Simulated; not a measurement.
# V2H4, PBE: a self-consistent calculation at fixed positions

Program: an electronic-structure code (development build), plane waves with its own PAW datasets. The cell is strained, with displaced atoms. It was generated, and needn't be a real material.

## Input

Lengths are in Å, energies in eV and positions fractional. Keys for the starting density, mixing and convergence are left out.

```yaml
crystal:
  lattice:
    - [-4.430774, 2.265655, 2.0326]
    - [2.257019, -0.014626, 2.13049]
    - [2.201565, 2.197184, 0.040828]
  atoms:
    - { symbol: V, position: [0.97669, 0.978716, 0.023173] }
    - { symbol: V, position: [0.525831, 0.470361, 0.513526] }
    - { symbol: H, position: [0.126763, 0.429741, 0.316181] }
    - { symbol: H, position: [0.638759, 0.858435, 0.877143] }
    - { symbol: H, position: [0.373562, 0.178077, 0.157609] }
    - { symbol: H, position: [0.909004, 0.525077, 0.683032] }
kpoints:
  mp_grid: { grid: [4, 7, 7], shift: [0.5, 0.0, 0.5] }
magnetization:
  spin_polarized: false
scf:
  occupations: { method: fermi_dirac }
  lower_state_search: "off"
hamiltonian:
  pseudopotentials: { kind: paw }
  xc: pbe
basis:
  ecutwfc: 420
```

## Result

- Free energy: -5888.5382 eV per cell, -981.4230 eV per atom (its zero depends on the PAW datasets)
- Energy extrapolated to zero smearing: -5888.4770 eV per cell
- Valence electrons: 30
- k-points at the start of the run: 98
- Spin: not polarised

Electrons near each atom are the smooth valence density's integral over a sphere (radii in Å: V 1.40, H 0.66). The spheres may overlap, only waves up to 11 Å⁻¹ are summed, and the values aren't ionic charges.

| Atom | Electrons |
|---|---|
| V 1 | 12.56 |
| V 2 | 12.36 |
| H 3 | 0.69 |
| H 4 | 0.77 |
| H 5 | 0.72 |
| H 6 | 0.78 |

Long-wave Fourier components of the smooth valence density, as its integral over the cell times exp(-iG·r), in electrons:

| h k l | d, Å | Re | Im |
|---|---|---|---|
| 1 0 0 | 5.010 | 0.20 | 3.28 |
| 1 -1 -1 | 2.676 | 0.68 | 3.65 |
| 0 0 1 | 2.635 | 0.23 | -0.55 |
| 0 1 0 | 2.574 | -0.43 | -0.63 |
| 1 -1 0 | 2.550 | 13.8 | -2.21 |
| 0 1 1 | 2.530 | 14.2 | 0.75 |
| 2 0 0 | 2.505 | 13.7 | -0.24 |
| 1 0 -1 | 2.466 | 14.3 | 1.45 |
| 2 -1 -1 | 2.221 | 10.1 | -0.51 |
| 1 0 1 | 2.218 | 10.7 | -1.29 |
| 1 1 0 | 2.095 | 9.97 | 1.94 |
| 2 -1 0 | 2.058 | -0.13 | 3.78 |
| 1 1 1 | 1.990 | 0.22 | 1.29 |
| 2 0 -1 | 1.944 | -0.40 | 3.47 |

This state isn't known to be the ground state.
